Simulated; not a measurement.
# Si2Fe4V2, PBE: a self-consistent calculation at fixed positions

Program: an electronic-structure code (development build), plane waves with its own PAW datasets. The cell is strained, with displaced atoms. It was generated, and needn't be a real material.

## Input

Lengths are in Å, energies in eV and positions fractional. Keys for the starting density, mixing and convergence are left out.

```yaml
crystal:
  lattice:
    - [-2.778737, 0.025891, 2.863704]
    - [2.755566, -0.023584, 2.840533]
    - [-0.049475, 5.612595, 0.002308]
  atoms:
    - { symbol: Si, position: [0.002963, 0.983265, 0.498579] }
    - { symbol: Si, position: [0.500313, 0.507571, 0.001766] }
    - { symbol: Fe, position: [0.01211, 0.511645, 0.250122] }
    - { symbol: Fe, position: [0.498943, 0.000831, 0.764002] }
    - { symbol: Fe, position: [0.984297, 0.487235, 0.740142] }
    - { symbol: Fe, position: [0.509362, 0.98849, 0.242865] }
    - { symbol: V, position: [0.996206, 0.975633, 0.998301] }
    - { symbol: V, position: [0.50062, 0.506575, 0.495135] }
kpoints:
  mp_grid: { grid: [5, 5, 3], shift: [0.5, 0.5, 0.5] }
magnetization:
  spin_polarized: false
scf:
  occupations: { method: fermi_dirac }
  lower_state_search: "off"
hamiltonian:
  pseudopotentials: { kind: paw }
  xc: pbe
basis:
  ecutwfc: 420
```

## Result

- Free energy: -25022.0484 eV per cell, -3127.7561 eV per atom (its zero depends on the PAW datasets)
- Energy extrapolated to zero smearing: -25021.8915 eV per cell
- Valence electrons: 98
- k-points at the start of the run: 38
- Spin: not polarised

Electrons near each atom are the smooth valence density's integral over a sphere (radii in Å: Si 1.40, Fe 1.40, V 1.40). The spheres may overlap, only waves up to 11 Å⁻¹ are summed, and the values aren't ionic charges.

| Atom | Electrons |
|---|---|
| Si 1 | 4.00 |
| Si 2 | 4.06 |
| Fe 3 | 16.44 |
| Fe 4 | 16.38 |
| Fe 5 | 16.38 |
| Fe 6 | 16.43 |
| V 7 | 12.85 |
| V 8 | 12.78 |

Long-wave Fourier components of the smooth valence density, as the integral over the cell of the density times exp(-iG·r), in electrons:

| h k l | d, Å | Re | Im |
|---|---|---|---|
| 0 0 1 | 5.612 | 1.02 | -0.35 |
| 1 0 0 | 3.988 | -0.08 | 1.23 |
| 0 1 0 | 3.955 | -0.07 | 3.04 |
| 1 0 1 | 3.272 | 11.3 | 0.50 |
| 0 1 -1 | 3.252 | 14.5 | 0.61 |
| 1 0 -1 | 3.231 | 13.9 | -0.18 |
| 0 1 1 | 3.215 | 20.0 | 1.39 |
| 1 1 0 | 2.852 | -26.5 | 0.61 |
| 0 0 2 | 2.806 | -26.2 | 0.25 |
| 1 -1 0 | 2.767 | -26.4 | 0.34 |
| 1 1 1 | 2.543 | 2.41 | 1.58 |
| 1 1 -1 | 2.542 | -4.08 | 1.70 |
| 1 -1 1 | 2.499 | 0.95 | -1.22 |
| 1 -1 -1 | 2.464 | -2.43 | -0.84 |

This state isn't known to be the ground state. Spin polarisation was switched off, and a magnetic state may lie much lower.
